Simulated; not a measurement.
# Au3Y4, PBE: a self-consistent calculation at fixed positions

Program: an electronic-structure code (development build), plane waves with its own PAW datasets. The cell is a crystal's, with a point defect. It was generated, and needn't be a real material.

## Input

Lengths are in Å, energies in eV and positions fractional. Keys for the starting density, mixing and convergence are left out.

```yaml
crystal:
  lattice:
    - [6.90746, 3.500547, 0.030616]
    - [0.02637, 6.948354, 0.002231]
    - [0.01475, 0.001115, 3.431275]
  atoms:
    - { symbol: Au, position: [0.990002, 0.003064, 0.959767] }
    - { symbol: Au, position: [0.983468, 0.522878, 0.960594] }
    - { symbol: Au, position: [0.506373, 0.754767, 0.010067] }
    - { symbol: "Y", position: [0.267404, 0.139251, 0.490717] }
    - { symbol: "Y", position: [0.245023, 0.656348, 0.50403] }
    - { symbol: "Y", position: [0.747733, 0.369014, 0.516469] }
    - { symbol: "Y", position: [0.754414, 0.894758, 0.507359] }
kpoints:
  mp_grid: { grid: [3, 3, 5], shift: [0.0, 0.0, 0.5] }
magnetization:
  spin_polarized: false
scf:
  occupations: { method: fermi_dirac }
  lower_state_search: "off"
hamiltonian:
  pseudopotentials: { kind: paw }
  xc: pbe
basis:
  ecutwfc: 420
```

## Result

- Free energy: -54846.6228 eV per cell, -7835.2318 eV per atom (its zero depends on the PAW datasets)
- Energy extrapolated to zero smearing: -54846.5178 eV per cell
- Valence electrons: 101
- k-points at the start of the run: 23
- Spin: not polarised

Electrons near each atom are the smooth valence density's integral over a sphere (radii in Å: Au 1.40, Y 1.40). The spheres may overlap, only waves up to 11 Å⁻¹ are summed, and the values aren't ionic charges.

| Atom | Electrons |
|---|---|
| Au 1 | 18.07 |
| Au 2 | 17.97 |
| Au 3 | 18.00 |
| Y 4 | 8.89 |
| Y 5 | 8.97 |
| Y 6 | 8.96 |
| Y 7 | 9.03 |

Long-wave Fourier components of the smooth valence density, as its integral over the cell times exp(-iG·r), in electrons:

| h k l | d, Å | Re | Im |
|---|---|---|---|
| 1 0 0 | 6.894 | 16.5 | 3.64 |
| 1 1 0 | 6.224 | 0.01 | -13.9 |
| 0 1 0 | 6.186 | 2.42 | 18.5 |
| 2 1 0 | 3.847 | 1.34 | 16.3 |
| 1 -1 0 | 3.820 | -1.12 | 10.9 |
| 1 2 0 | 3.474 | 15.7 | 1.64 |
| 2 0 0 | 3.447 | 14.9 | 4.43 |
| 0 0 1 | 3.431 | 14.4 | 6.39 |
| 2 2 0 | 3.112 | 14.8 | 1.34 |
| 0 2 0 | 3.093 | 9.37 | -2.78 |
| 1 0 1 | 3.082 | 9.93 | 9.15 |
| 1 0 -1 | 3.061 | 12.7 | -4.37 |
| 1 1 1 | 3.010 | -2.57 | -10.8 |
| 0 1 -1 | 3.005 | -0.88 | 13.6 |

This state isn't known to be the ground state.
